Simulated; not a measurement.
# Sc4Si8Rh4, PBE: a self-consistent calculation at fixed positions

Program: an electronic-structure code (development build), plane waves with its own PAW datasets. The cell is strained, with displaced atoms. It was generated, and needn't be a real material.

## Input

Lengths are in Å, energies in eV and positions fractional. Keys for the starting density, mixing and convergence are left out.

```yaml
crystal:
  lattice:
    - [6.271265, -0.004698, -0.079307]
    - [-0.003005, 3.991997, -0.06799]
    - [-0.119956, -0.160761, 9.137349]
  atoms:
    - { symbol: Sc, position: [0.207871, 0.16476, 0.31015] }
    - { symbol: Sc, position: [0.259234, 0.773007, 0.817995] }
    - { symbol: Sc, position: [0.742, 0.215641, 0.18627] }
    - { symbol: Sc, position: [0.735053, 0.734184, 0.684337] }
    - { symbol: Si, position: [0.264979, 0.255387, 0.027417] }
    - { symbol: Si, position: [0.286673, 0.631182, 0.519637] }
    - { symbol: Si, position: [0.725115, 0.237256, 0.434652] }
    - { symbol: Si, position: [0.731639, 0.767954, 0.973004] }
    - { symbol: Rh, position: [0.591909, 0.23796, 0.915435] }
    - { symbol: Rh, position: [0.920448, 0.741217, 0.410917] }
    - { symbol: Rh, position: [0.040265, 0.238982, 0.559051] }
    - { symbol: Rh, position: [0.390049, 0.723116, 0.13731] }
    - { symbol: Si, position: [0.006256, 0.281928, 0.857843] }
    - { symbol: Si, position: [0.542231, 0.761511, 0.353843] }
    - { symbol: Si, position: [0.424453, 0.252856, 0.655295] }
    - { symbol: Si, position: [0.027629, 0.721228, 0.148332] }
kpoints:
  mp_grid: { grid: [3, 5, 2], shift: [0.0, 0.5, 0.5] }
magnetization:
  spin_polarized: false
scf:
  occupations: { method: fermi_dirac }
  lower_state_search: "off"
hamiltonian:
  pseudopotentials: { kind: paw }
  xc: pbe
basis:
  ecutwfc: 420
```

## Result

- Free energy: -39248.4437 eV per cell, -2453.0277 eV per atom (its zero depends on the PAW datasets)
- Energy extrapolated to zero smearing: -39248.3399 eV per cell
- Valence electrons: 144
- k-points at the start of the run: 15
- Spin: not polarised

Electrons near each atom are the smooth valence density's integral over a sphere (radii in Å: Sc 1.40, Si 1.40, Rh 1.40). The spheres may overlap, only waves up to 11 Å⁻¹ are summed, and the values aren't ionic charges.

| Atom | Electrons |
|---|---|
| Sc 1 | 10.07 |
| Sc 2 | 9.88 |
| Sc 3 | 10.08 |
| Sc 4 | 9.67 |
| Si 5 | 4.20 |
| Si 6 | 4.09 |
| Si 7 | 4.31 |
| Si 8 | 4.09 |
| Rh 9 | 16.86 |
| Rh 10 | 16.93 |
| Rh 11 | 16.86 |
| Rh 12 | 16.99 |
| Si 13 | 3.58 |
| Si 14 | 4.23 |
| Si 15 | 3.74 |
| Si 16 | 3.87 |

Long-wave Fourier components of the smooth valence density, as its integral over the cell times exp(-iG·r), in electrons:

| h k l | d, Å | Re | Im |
|---|---|---|---|
| 0 0 1 | 9.131 | -3.55 | -8.02 |
| 1 0 0 | 6.270 | 2.79 | 1.19 |
| 1 0 -1 | 5.232 | -31.8 | 0.01 |
| 1 0 1 | 5.107 | -39.8 | -4.37 |
| 0 0 2 | 4.566 | 3.07 | 2.69 |
| 0 1 0 | 3.990 | 3.38 | 0.43 |
| 1 0 -2 | 3.737 | 13.1 | 0.98 |
| 0 1 -1 | 3.704 | -4.67 | 0.45 |
| 1 0 2 | 3.646 | 4.77 | 8.15 |
| 0 1 1 | 3.611 | 4.44 | -4.13 |
| 1 -1 0 | 3.370 | -3.59 | 1.67 |
| 1 1 0 | 3.363 | 6.48 | -3.59 |
| 1 1 -1 | 3.201 | 24.2 | 11.6 |
| 1 -1 1 | 3.177 | -21.5 | -2.08 |

This state isn't known to be the ground state.
